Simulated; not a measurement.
# Hf2AlAgCl6, HSE06: a self-consistent calculation at fixed positions

Program: an electronic-structure code (development build), plane waves with its own PAW datasets. The cell is a known structure type with other elements put in, at an estimated volume. It was generated, and needn't be a real material.

## Input

Lengths are in Å, energies in eV and positions fractional. Keys for the starting density, mixing and convergence are left out.

```yaml
crystal:
  lattice:
    - [0.0, 4.815705, 4.815705]
    - [4.815705, 0.0, 4.815705]
    - [4.815705, 4.815705, 0.0]
  atoms:
    - { symbol: Hf, position: [0.25, 0.25, 0.25] }
    - { symbol: Hf, position: [0.75, 0.75, 0.75] }
    - { symbol: Al, position: [0.0, 0.0, 0.0] }
    - { symbol: Ag, position: [0.5, 0.5, 0.5] }
    - { symbol: Cl, position: [0.76021, 0.23979, 0.23979] }
    - { symbol: Cl, position: [0.23979, 0.76021, 0.23979] }
    - { symbol: Cl, position: [0.23979, 0.76021, 0.76021] }
    - { symbol: Cl, position: [0.76021, 0.23979, 0.76021] }
    - { symbol: Cl, position: [0.23979, 0.23979, 0.76021] }
    - { symbol: Cl, position: [0.76021, 0.76021, 0.23979] }
kpoints:
  mp_grid: { grid: [2, 2, 2], shift: [0, 0, 0] }
magnetization:
  spin_polarized: false
scf:
  occupations: { method: fermi_dirac }
hamiltonian:
  pseudopotentials: { kind: paw }
  xc: hse06
basis:
  ecutwfc: 420
```

## Result

The hybrid ran on the mesh above. Its free energy and density were then corrected to a 3×3×3 mesh, by adding the change that a PBE run showed between the two meshes.

- Free energy: -46054.6249 eV per cell, -4605.4625 eV per atom (its zero depends on the PAW datasets)
- Valence electrons: 116
- k-points at the start of the run: 3
- Spin: not polarised

Electrons near each atom are the smooth valence density's integral over a sphere (radii in Å: Hf 1.40, Al 1.40, Ag 1.40, Cl 1.28). The spheres may overlap, only waves up to 11 Å⁻¹ are summed, and the values aren't ionic charges.

| Atom | Electrons |
|---|---|
| Hf 1 | 23.41 |
| Hf 2 | 23.41 |
| Al 3 | 2.50 |
| Ag 4 | 18.19 |
| Cl 5 | 6.29 |
| Cl 6 | 6.29 |
| Cl 7 | 6.29 |
| Cl 8 | 6.29 |
| Cl 9 | 6.29 |
| Cl 10 | 6.29 |

Long-wave Fourier components of the smooth valence density, as its integral over the cell times exp(-iG·r), in electrons:

| h k l | d, Å | Re | Im |
|---|---|---|---|
| 0 0 1 | 5.561 | -12.7 | 0.00 |
| 0 1 0 | 5.561 | -12.7 | 0.00 |
| 1 0 0 | 5.561 | -12.7 | 0.00 |
| 1 1 1 | 5.561 | -12.7 | 0.00 |
| 0 1 1 | 4.816 | -14.8 | 0.00 |
| 1 0 1 | 4.816 | -14.8 | 0.00 |
| 1 1 0 | 4.816 | -14.8 | 0.00 |
| 0 1 -1 | 3.405 | 43.3 | 0.00 |
| 1 0 -1 | 3.405 | 43.3 | 0.00 |
| 1 1 2 | 3.405 | 43.3 | 0.00 |
| 1 -1 0 | 3.405 | 43.3 | 0.00 |
| 1 2 1 | 3.405 | 43.3 | 0.00 |
| 2 1 1 | 3.405 | 43.3 | 0.00 |
| 0 1 2 | 2.904 | -12.5 | 0.00 |

This state isn't known to be the ground state.
